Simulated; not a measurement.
# OCH4, PBE: a self-consistent calculation at fixed positions

Program: an electronic-structure code (development build), plane waves with its own PAW datasets. The system is an isolated atom, molecule or cluster in a periodic box.

## Input

Lengths are in Å, energies in eV and positions fractional. Keys for the starting density, mixing and convergence are left out.

```yaml
crystal:
  lattice:
    - [10.003862, 0.0, 0.0]
    - [0.0, 10.192813, 0.0]
    - [0.0, 0.0, 10.803997]
  atoms:
    - { symbol: O, position: [0.4906228, 0.591309647, 0.544976971] }
    - { symbol: C, position: [0.489751389, 0.473223852, 0.479401356] }
    - { symbol: H, position: [0.555161931, 0.581578106, 0.614429323] }
    - { symbol: H, position: [0.462876964, 0.491187029, 0.385570677] }
    - { symbol: H, position: [0.583590382, 0.424262688, 0.481147403] }
    - { symbol: H, position: [0.416409618, 0.408690353, 0.51837756] }
kpoints:
  mp_grid: { grid: [1, 1, 1], shift: [0.0, 0.0, 0.0] }
magnetization:
  spin_polarized: false
scf:
  occupations: { method: fermi_dirac }
  lower_state_search: "off"
hamiltonian:
  pseudopotentials: { kind: paw }
  xc: pbe
basis:
  ecutwfc: 420
```

## Result

- Free energy: -881.7748 eV per cell, -146.9625 eV per atom (its zero depends on the PAW datasets)
- Energy extrapolated to zero smearing: -881.7748 eV per cell
- Valence electrons: 14
- k-points at the start of the run: 1
- Spin: not polarised

Electrons near each atom are the smooth valence density's integral over a sphere (radii in Å: O 0.95, C 1.06, H 0.66). The spheres may overlap, only waves up to 11 Å⁻¹ are summed, and the values aren't ionic charges.

| Atom | Electrons |
|---|---|
| O 1 | 5.96 |
| C 2 | 4.91 |
| H 3 | 0.99 |
| H 4 | 0.92 |
| H 5 | 0.92 |
| H 6 | 0.92 |

Long-wave Fourier components of the smooth valence density, as its integral over the cell times exp(-iG·r), in electrons:

| h k l | d, Å | Re | Im |
|---|---|---|---|
| 0 0 1 | 10.804 | -12.8 | 1.09 |
| 0 1 0 | 10.193 | -12.0 | 2.10 |
| 1 0 0 | 10.004 | -13.1 | -0.60 |
| 0 1 1 | 7.414 | 9.79 | -2.60 |
| 0 1 -1 | 7.414 | 12.3 | -1.13 |
| 1 0 1 | 7.340 | 12.0 | -0.49 |
| 1 0 -1 | 7.340 | 12.1 | 1.61 |
| 1 1 0 | 7.140 | 11.3 | -1.61 |
| 1 -1 0 | 7.140 | 11.3 | 2.65 |
| 1 1 1 | 5.957 | -9.10 | 2.11 |
| 1 1 -1 | 5.957 | -11.7 | 0.75 |
| 1 -1 1 | 5.957 | -11.4 | -1.63 |
| 1 -1 -1 | 5.957 | -9.25 | -3.13 |
| 0 0 2 | 5.402 | 9.94 | -1.99 |

This state isn't known to be the ground state.
